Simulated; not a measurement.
# Co2P2SF, a composed functional: a self-consistent calculation at fixed positions

Program: an electronic-structure code (development build), plane waves with its own PAW datasets. The cell is a crystal's, with a point defect. It was generated, and needn't be a real material.

## Input

Lengths are in Å, energies in eV and positions fractional. Keys for the starting density, mixing and convergence are left out.

```yaml
crystal:
  lattice:
    - [4.474653, -0.088017, -0.188796]
    - [-0.1057, 5.386919, -0.191821]
    - [-0.139786, -0.118266, 3.341701]
  atoms:
    - { symbol: Co, position: [0.272142, 0.001393, 9.8e-05], spin: 3.0 }
    - { symbol: Co, position: [0.719167, 0.507951, 0.512481], spin: 3.0 }
    - { symbol: P, position: [0.037145, 0.369227, 0.990153] }
    - { symbol: P, position: [0.959636, 0.876184, 0.497625] }
    - { symbol: S, position: [0.455133, 0.628944, 0.991999] }
    - { symbol: F, position: [0.544926, 0.141258, 0.492051] }
kpoints:
  mp_grid: { grid: [4, 4, 5], shift: [0, 0, 0] }
magnetization:
  spin_polarized: true
scf:
  occupations: { method: cold, width: 0.0268 }
hamiltonian:
  pseudopotentials: { kind: paw }
  xc:
    exchange: pbe
    correlation: pbe
    exx: { coeff: 0.201, omega: 0.119 }
basis:
  ecutwfc: 420
```

## Result

- Free energy: -13471.7133 eV per cell, -2245.2856 eV per atom (its zero depends on the PAW datasets)
- Energy extrapolated to zero smearing: -13471.7133 eV per cell
- Valence electrons: 57
- k-points at the start of the run: 42
- Spin: collinear
- Total spin moment of the cell: about 1.0 μB

Electrons near each atom are the smooth valence density's integral over a sphere (radii in Å: Co 1.39, P 1.39, S 1.32, F 0.96). The spheres may overlap, only waves up to 11 Å⁻¹ are summed, and the values aren't ionic charges. The spin moments are the program's own, from other spheres that don't overlap.

| Atom | Electrons | Spin moment, μB |
|---|---|---|
| Co 1 | 17.14 | 0.84 |
| Co 2 | 17.42 | 0.43 |
| P 3 | 4.62 | -0.07 |
| P 4 | 4.53 | -0.07 |
| S 5 | 5.68 | -0.04 |
| F 6 | 6.72 | 0.04 |

Long-wave Fourier components of the smooth valence density, as its integral over the cell times exp(-iG·r), in electrons:

| h k l | d, Å | Re | Im |
|---|---|---|---|
| 0 1 0 | 5.373 | 0.99 | -1.14 |
| 1 0 0 | 4.460 | -8.62 | 0.49 |
| 1 -1 0 | 3.508 | -0.84 | -26.2 |
| 1 1 0 | 3.360 | -0.34 | -22.1 |
| 0 0 1 | 3.326 | -2.62 | 1.05 |
| 0 1 -1 | 2.926 | 17.8 | 4.24 |
| 1 0 -1 | 2.784 | 4.37 | -26.7 |
| 0 1 1 | 2.740 | 17.1 | 1.65 |
| 0 2 0 | 2.687 | 22.5 | -5.89 |
| 1 0 1 | 2.563 | 2.94 | -25.1 |
| 1 1 -1 | 2.507 | -2.28 | -7.07 |
| 1 -1 -1 | 2.438 | -1.34 | 4.76 |
| 1 -1 1 | 2.390 | 0.08 | 5.26 |
| 1 -2 0 | 2.347 | -4.38 | -8.00 |

This state isn't known to be the ground state.
